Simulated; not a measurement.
# Co2W4B4, a composed functional: a self-consistent calculation at fixed positions

Program: an electronic-structure code (development build), plane waves with its own PAW datasets. The cell is a slab in vacuum. It was generated, and needn't be a real material.

## Input

Lengths are in Å, energies in eV and positions fractional. Keys for the starting density, mixing and convergence are left out.

```yaml
crystal:
  lattice:
    - [4.661069, 0.0, 0.0]
    - [0.944193, 4.544418, 0.0]
    - [0.0, 0.0, 16.271479]
  atoms:
    - { symbol: Co, position: [0.032521, 0.956786, 0.014232] }
    - { symbol: Co, position: [0.326459, 0.59743, 0.179231] }
    - { symbol: W, position: [0.898748, 0.467722, 0.096102] }
    - { symbol: W, position: [0.217873, 0.08775, 0.256228] }
    - { symbol: W, position: [0.495355, 0.07917, 0.09597] }
    - { symbol: W, position: [0.814149, 0.701887, 0.259593] }
    - { symbol: B, position: [0.969371, 0.9795, 0.150999] }
    - { symbol: B, position: [0.316744, 0.579775, 0.307168] }
    - { symbol: B, position: [0.405961, 0.592301, 0.045347] }
    - { symbol: B, position: [0.696059, 0.242029, 0.207484] }
kpoints:
  mp_grid: { grid: [4, 4, 1], shift: [0.5, 0.0, 0.0] }
magnetization:
  spin_polarized: false
scf:
  occupations: { method: fermi_dirac }
  lower_state_search: "off"
hamiltonian:
  pseudopotentials: { kind: paw }
  xc: { exchange: { b88: 0.25, rpbe: 0.75 }, correlation: pbe }
basis:
  ecutwfc: 420
```

## Result

- Free energy: -52499.1386 eV per cell, -5249.9139 eV per atom (its zero depends on the PAW datasets)
- Energy extrapolated to zero smearing: -52498.9855 eV per cell
- Valence electrons: 102
- k-points at the start of the run: 8
- Spin: not polarised

Electrons near each atom are the smooth valence density's integral over a sphere (radii in Å: Co 1.39, W 1.40, B 1.15). The spheres may overlap, only waves up to 11 Å⁻¹ are summed, and the values aren't ionic charges.

| Atom | Electrons |
|---|---|
| Co 1 | 16.49 |
| Co 2 | 17.35 |
| W 3 | 12.35 |
| W 4 | 12.35 |
| W 5 | 12.38 |
| W 6 | 12.26 |
| B 7 | 3.17 |
| B 8 | 2.55 |
| B 9 | 2.60 |
| B 10 | 2.99 |

Long-wave Fourier components of the smooth valence density, as its integral over the cell times exp(-iG·r), in electrons:

| h k l | d, Å | Re | Im |
|---|---|---|---|
| 0 0 1 | 16.271 | 49.3 | -68.1 |
| 0 0 2 | 8.136 | -13.3 | -40.3 |
| 0 0 3 | 5.424 | -2.62 | 0.12 |
| 1 0 0 | 4.564 | 10.3 | -11.6 |
| 0 1 0 | 4.544 | 5.24 | 10.2 |
| 1 0 1 | 4.394 | -0.35 | -3.51 |
| 1 0 -1 | 4.394 | 18.2 | -3.84 |
| 0 1 1 | 4.377 | 15.8 | 6.71 |
| 0 1 -1 | 4.377 | 0.11 | -3.06 |
| 0 0 4 | 4.068 | 15.4 | -8.24 |
| 1 0 2 | 3.980 | 6.83 | 10.1 |
| 1 0 -2 | 3.980 | 14.4 | 2.66 |
| 0 1 2 | 3.967 | 13.9 | -0.43 |
| 0 1 -2 | 3.967 | 14.7 | -11.5 |

This state isn't known to be the ground state.
